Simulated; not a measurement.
# Ag3Ge2CaZnCl3, r2SCAN: a self-consistent calculation at fixed positions

Program: an electronic-structure code (development build), plane waves with its own PAW datasets. The cell is a stack of two films. It was generated, and needn't be a real material.

## Input

Lengths are in Å, energies in eV and positions fractional. Keys for the starting density, mixing and convergence are left out.

```yaml
crystal:
  lattice:
    - [4.537382, 0.001532, 0.005723]
    - [0.001532, 4.546925, 0.039233]
    - [0.014047, 0.096304, 11.079096]
  atoms:
    - { symbol: Ag, position: [0.969837, 0.648903, 0.358318] }
    - { symbol: Ag, position: [0.445252, 0.119732, 0.381631] }
    - { symbol: Ge, position: [0.435469, 0.593488, 0.293434] }
    - { symbol: Ge, position: [0.479153, 0.616994, 0.063559] }
    - { symbol: Ca, position: [0.939325, 0.073608, 0.162269] }
    - { symbol: Zn, position: [0.20145, 0.790945, 0.848293] }
    - { symbol: Ag, position: [0.79803, 0.306212, 0.629106] }
    - { symbol: Cl, position: [0.261997, 0.775458, 0.628151] }
    - { symbol: Cl, position: [0.729499, 0.81171, 0.857195] }
    - { symbol: Cl, position: [0.217553, 0.288886, 0.863667] }
kpoints:
  mp_grid: { grid: [4, 4, 2], shift: [0.0, 0.0, 0.0] }
magnetization:
  spin_polarized: false
scf:
  occupations: { method: fermi_dirac }
  lower_state_search: "off"
hamiltonian:
  pseudopotentials: { kind: paw }
  xc: r2scan
basis:
  ecutwfc: 500
```

## Result

- Free energy: -39817.5226 eV per cell, -3981.7523 eV per atom (its zero depends on the PAW datasets)
- Energy extrapolated to zero smearing: -39817.4684 eV per cell
- Valence electrons: 128
- k-points at the start of the run: 20
- Spin: not polarised

Electrons near each atom are the smooth valence density's integral over a sphere (radii in Å: Ag 1.40, Ge 1.40, Ca 1.40, Zn 1.40, Cl 1.28). The spheres may overlap, only waves up to 11 Å⁻¹ are summed, and the values aren't ionic charges.

| Atom | Electrons |
|---|---|
| Ag 1 | 18.24 |
| Ag 2 | 18.11 |
| Ge 3 | 13.39 |
| Ge 4 | 12.74 |
| Ca 5 | 8.31 |
| Zn 6 | 11.58 |
| Ag 7 | 17.70 |
| Cl 8 | 6.18 |
| Cl 9 | 6.38 |
| Cl 10 | 6.33 |

Long-wave Fourier components of the smooth valence density, as its integral over the cell times exp(-iG·r), in electrons:

| h k l | d, Å | Re | Im |
|---|---|---|---|
| 0 0 1 | 11.078 | -13.4 | -15.2 |
| 0 0 2 | 5.539 | -14.3 | 22.2 |
| 0 1 0 | 4.546 | -11.1 | 12.8 |
| 1 0 0 | 4.537 | -7.29 | -5.46 |
| 0 1 1 | 4.232 | 8.54 | 21.1 |
| 1 0 1 | 4.202 | -7.45 | 3.83 |
| 1 0 -1 | 4.195 | -0.42 | -21.5 |
| 0 1 -1 | 4.181 | -7.67 | 9.26 |
| 0 0 3 | 3.693 | 24.5 | -1.64 |
| 0 1 2 | 3.544 | -17.4 | 0.36 |
| 1 0 2 | 3.514 | 15.9 | -0.71 |
| 1 0 -2 | 3.506 | -29.1 | 5.87 |
| 0 1 -2 | 3.485 | 19.9 | -9.63 |
| 1 1 0 | 3.213 | 17.6 | -1.14 |

This state isn't known to be the ground state.
